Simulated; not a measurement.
# K8F7, r2SCAN: a self-consistent calculation at fixed positions

Program: an electronic-structure code (development build), plane waves with its own PAW datasets. The cell is a crystal's, with a point defect. It was generated, and needn't be a real material.

## Input

Lengths are in Å, energies in eV and positions fractional. Keys for the starting density, mixing and convergence are left out.

```yaml
crystal:
  lattice:
    - [0.0, 5.35731902, 5.35731902]
    - [5.35731902, 0.0, 5.35731902]
    - [5.35731902, 5.35731902, 0.0]
  atoms:
    - { symbol: K, position: [0.0, 0.0, 0.0] }
    - { symbol: K, position: [0.0, 0.0, 0.5], spin: 0.1667 }
    - { symbol: K, position: [0.0, 0.5, 0.0], spin: 0.1667 }
    - { symbol: K, position: [0.0, 0.5, 0.5], spin: 0.1667 }
    - { symbol: K, position: [0.5, 0.0, 0.0], spin: 0.1667 }
    - { symbol: K, position: [0.5, 0.0, 0.5], spin: 0.1667 }
    - { symbol: K, position: [0.5, 0.5, 0.0], spin: 0.1667 }
    - { symbol: K, position: [0.5, 0.5, 0.5] }
    - { symbol: F, position: [0.25, 0.25, 0.25] }
    - { symbol: F, position: [0.25, 0.25, 0.75] }
    - { symbol: F, position: [0.25, 0.75, 0.25] }
    - { symbol: F, position: [0.25, 0.75, 0.75] }
    - { symbol: F, position: [0.75, 0.25, 0.25] }
    - { symbol: F, position: [0.75, 0.25, 0.75] }
    - { symbol: F, position: [0.75, 0.75, 0.25] }
kpoints:
  mp_grid: { grid: [3, 3, 3], shift: [0.0, 0.0, 0.0] }
magnetization:
  spin_polarized: true
scf:
  occupations: { method: fermi_dirac }
hamiltonian:
  pseudopotentials: { kind: paw }
  xc: r2scan
basis:
  ecutwfc: 500
```

## Result

- Free energy: -18028.0147 eV per cell, -1201.8676 eV per atom (its zero depends on the PAW datasets)
- Energy extrapolated to zero smearing: -18028.0116 eV per cell
- Valence electrons: 121
- k-points at the start of the run: 4
- Spin: collinear
- Total spin moment of the cell: about 1.0 μB

Electrons near each atom are the smooth valence density's integral over a sphere (radii in Å: K 1.40, F 0.96). The spheres may overlap, only waves up to 11 Å⁻¹ are summed, and the values aren't ionic charges. The spin moments are the program's own, from other spheres that don't overlap.

| Atom | Electrons | Spin moment, μB |
|---|---|---|
| K 1 | 7.86 | 0.00 |
| K 2 | 7.86 | 0.02 |
| K 3 | 7.86 | 0.02 |
| K 4 | 7.86 | 0.02 |
| K 5 | 7.86 | 0.02 |
| K 6 | 7.86 | 0.02 |
| K 7 | 7.86 | 0.02 |
| K 8 | 7.86 | 0.00 |
| F 9 | 6.72 | 0.01 |
| F 10 | 6.72 | 0.00 |
| F 11 | 6.72 | 0.00 |
| F 12 | 6.72 | 0.00 |
| F 13 | 6.72 | 0.00 |
| F 14 | 6.72 | 0.00 |
| F 15 | 6.72 | 0.00 |

Long-wave Fourier components of the smooth valence density, as its integral over the cell times exp(-iG·r), in electrons:

| h k l | d, Å | Re | Im |
|---|---|---|---|
| 0 0 1 | 6.186 | 0.00 | -6.66 |
| 0 1 0 | 6.186 | 0.00 | -6.66 |
| 1 0 0 | 6.186 | 0.00 | -6.66 |
| 1 1 1 | 6.186 | 0.00 | 6.66 |
| 0 1 1 | 5.357 | 6.56 | 0.00 |
| 1 0 1 | 5.357 | 6.56 | 0.00 |
| 1 1 0 | 5.357 | 6.56 | 0.00 |
| 0 1 -1 | 3.788 | -6.05 | 0.00 |
| 1 0 -1 | 3.788 | -6.05 | 0.00 |
| 1 1 2 | 3.788 | -6.05 | 0.00 |
| 1 -1 0 | 3.788 | -6.05 | 0.00 |
| 1 2 1 | 3.788 | -6.05 | 0.00 |
| 2 1 1 | 3.788 | -6.05 | 0.00 |
| 0 1 2 | 3.231 | 0.00 | 5.71 |

This state isn't known to be the ground state.
